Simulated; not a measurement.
# Mg2Co4O8, r2SCAN: a self-consistent calculation at fixed positions

Program: an electronic-structure code (development build), plane waves with its own PAW datasets. The cell is a known structure type with other elements put in, then strained and with its atoms displaced. It was generated, and needn't be a real material.

## Input

Lengths are in Å, energies in eV and positions fractional. Keys for the starting density, mixing and convergence are left out.

```yaml
crystal:
  lattice:
    - [-0.085519, 4.566432, 4.352737]
    - [4.250074, -0.039787, 4.307005]
    - [4.145254, 4.415881, 0.065032]
  atoms:
    - { symbol: Mg, position: [0.00113, 0.995766, 0.001115] }
    - { symbol: Mg, position: [0.24351, 0.254296, 0.25366] }
    - { symbol: Co, position: [0.615869, 0.624268, 0.6286] }
    - { symbol: Co, position: [0.132571, 0.623155, 0.628419] }
    - { symbol: Co, position: [0.613607, 0.623401, 0.132818] }
    - { symbol: Co, position: [0.620004, 0.125743, 0.630727] }
    - { symbol: O, position: [0.375232, 0.377908, 0.372306] }
    - { symbol: O, position: [0.374134, 0.886671, 0.863608] }
    - { symbol: O, position: [0.371526, 0.386906, 0.869368] }
    - { symbol: O, position: [0.877218, 0.375518, 0.87639] }
    - { symbol: O, position: [0.872399, 0.371605, 0.383036] }
    - { symbol: O, position: [0.877321, 0.880921, 0.865456] }
    - { symbol: O, position: [0.373817, 0.863453, 0.383712] }
    - { symbol: O, position: [0.874214, 0.870338, 0.367415] }
kpoints:
  mp_grid: { grid: [4, 4, 4], shift: [0.5, 0.5, 0.0] }
magnetization:
  spin_polarized: false
scf:
  occupations: { method: fermi_dirac }
  lower_state_search: "off"
hamiltonian:
  pseudopotentials: { kind: paw }
  xc: r2scan
basis:
  ecutwfc: 500
```

## Result

- Free energy: -28923.8922 eV per cell, -2065.9923 eV per atom (its zero depends on the PAW datasets)
- Energy extrapolated to zero smearing: -28923.8885 eV per cell
- Valence electrons: 136
- k-points at the start of the run: 32
- Spin: not polarised

Electrons near each atom are the smooth valence density's integral over a sphere (radii in Å: Mg 1.40, Co 1.39, O 0.95). The spheres may overlap, only waves up to 11 Å⁻¹ are summed, and the values aren't ionic charges.

| Atom | Electrons |
|---|---|
| Mg 1 | 10.43 |
| Mg 2 | 10.11 |
| Co 3 | 16.28 |
| Co 4 | 16.30 |
| Co 5 | 16.22 |
| Co 6 | 16.23 |
| O 7 | 5.62 |
| O 8 | 5.60 |
| O 9 | 5.63 |
| O 10 | 5.58 |
| O 11 | 5.60 |
| O 12 | 5.60 |
| O 13 | 5.61 |
| O 14 | 5.61 |

Long-wave Fourier components of the smooth valence density, as its integral over the cell times exp(-iG·r), in electrons:

| h k l | d, Å | Re | Im |
|---|---|---|---|
| 1 0 0 | 5.121 | -14.2 | 10.2 |
| 0 1 0 | 5.054 | -13.4 | 12.7 |
| 1 1 1 | 4.993 | -13.0 | -11.4 |
| 0 0 1 | 4.896 | -13.1 | 13.5 |
| 1 0 1 | 4.507 | 2.00 | -0.27 |
| 1 1 0 | 4.296 | 2.84 | 0.15 |
| 0 1 1 | 4.237 | 1.04 | 0.55 |
| 1 -1 0 | 3.157 | 14.5 | 2.55 |
| 2 1 1 | 3.150 | 14.5 | 2.37 |
| 0 1 -1 | 3.071 | 14.3 | -1.12 |
| 1 2 1 | 3.025 | 14.2 | -0.68 |
| 1 1 2 | 3.022 | 14.2 | -3.04 |
| 1 0 -1 | 3.009 | 14.2 | 1.21 |
| 2 0 1 | 2.742 | 23.5 | 22.2 |

This state isn't known to be the ground state.
